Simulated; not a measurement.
# Bi3Se3As, CAM-B3LYP: a self-consistent calculation at fixed positions

Program: an electronic-structure code (development build), plane waves with its own PAW datasets. The cell is a known structure type with other elements put in, at an estimated volume. It was generated, and needn't be a real material.

## Input

Lengths are in Å, energies in eV and positions fractional. Keys for the starting density, mixing and convergence are left out.

```yaml
crystal:
  lattice:
    - [5.033863, 2.906298, 2.412041]
    - [-5.033863, 2.906298, 2.412041]
    - [0.0, -5.812607, 2.412041]
  atoms:
    - { symbol: Bi, position: [0.2052, 0.2052, 0.5896] }
    - { symbol: Bi, position: [0.5896, 0.2052, 0.2052] }
    - { symbol: Bi, position: [0.2052, 0.5896, 0.2052] }
    - { symbol: Se, position: [0.6532, 0.6532, 0.0376] }
    - { symbol: Se, position: [0.0376, 0.6532, 0.6532] }
    - { symbol: Se, position: [0.6532, 0.0376, 0.6532] }
    - { symbol: As, position: [0.745, 0.745, 0.745] }
kpoints:
  mp_grid: { grid: [2, 2, 2], shift: [0, 0, 0] }
magnetization:
  spin_polarized: false
scf:
  occupations: { method: fermi_dirac }
hamiltonian:
  pseudopotentials: { kind: paw }
  xc: cam_b3lyp
basis:
  ecutwfc: 420
```

## Result

The hybrid ran on the mesh above. Its free energy and density were then corrected to a 3×3×3 mesh, by adding the change that a BLYP run showed between the two meshes.

- Free energy: -58602.2746 eV per cell, -8371.7535 eV per atom (its zero depends on the PAW datasets)
- Valence electrons: 108
- k-points at the start of the run: 4
- Spin: not polarised

Electrons near each atom are the smooth valence density's integral over a sphere (radii in Å: Bi 1.40, Se 1.40, As 1.40). The spheres may overlap, only waves up to 11 Å⁻¹ are summed, and the values aren't ionic charges.

| Atom | Electrons |
|---|---|
| Bi 1 | 12.56 |
| Bi 2 | 12.56 |
| Bi 3 | 12.56 |
| Se 4 | 15.04 |
| Se 5 | 15.04 |
| Se 6 | 15.04 |
| As 7 | 14.38 |

Long-wave Fourier components of the smooth valence density, as its integral over the cell times exp(-iG·r), in electrons:

| h k l | d, Å | Re | Im |
|---|---|---|---|
| 0 0 1 | 5.568 | -6.31 | 16.2 |
| 0 1 0 | 5.568 | -6.31 | 16.2 |
| 1 0 0 | 5.568 | -6.31 | 16.2 |
| 0 1 -1 | 5.034 | 0.20 | 0.00 |
| 1 0 -1 | 5.034 | 0.20 | 0.00 |
| 1 -1 0 | 5.034 | 0.20 | 0.00 |
| 1 1 -1 | 3.734 | 10.0 | 12.1 |
| 1 -1 1 | 3.734 | 10.0 | 12.1 |
| 1 -1 -1 | 3.734 | 10.0 | -12.1 |
| 0 1 1 | 3.342 | -25.6 | 22.0 |
| 1 0 1 | 3.342 | -25.6 | 22.0 |
| 1 1 0 | 3.342 | -25.6 | 22.0 |
| 0 1 -2 | 2.999 | -4.32 | -3.70 |
| 0 2 -1 | 2.999 | -4.32 | 3.70 |

This state isn't known to be the ground state.
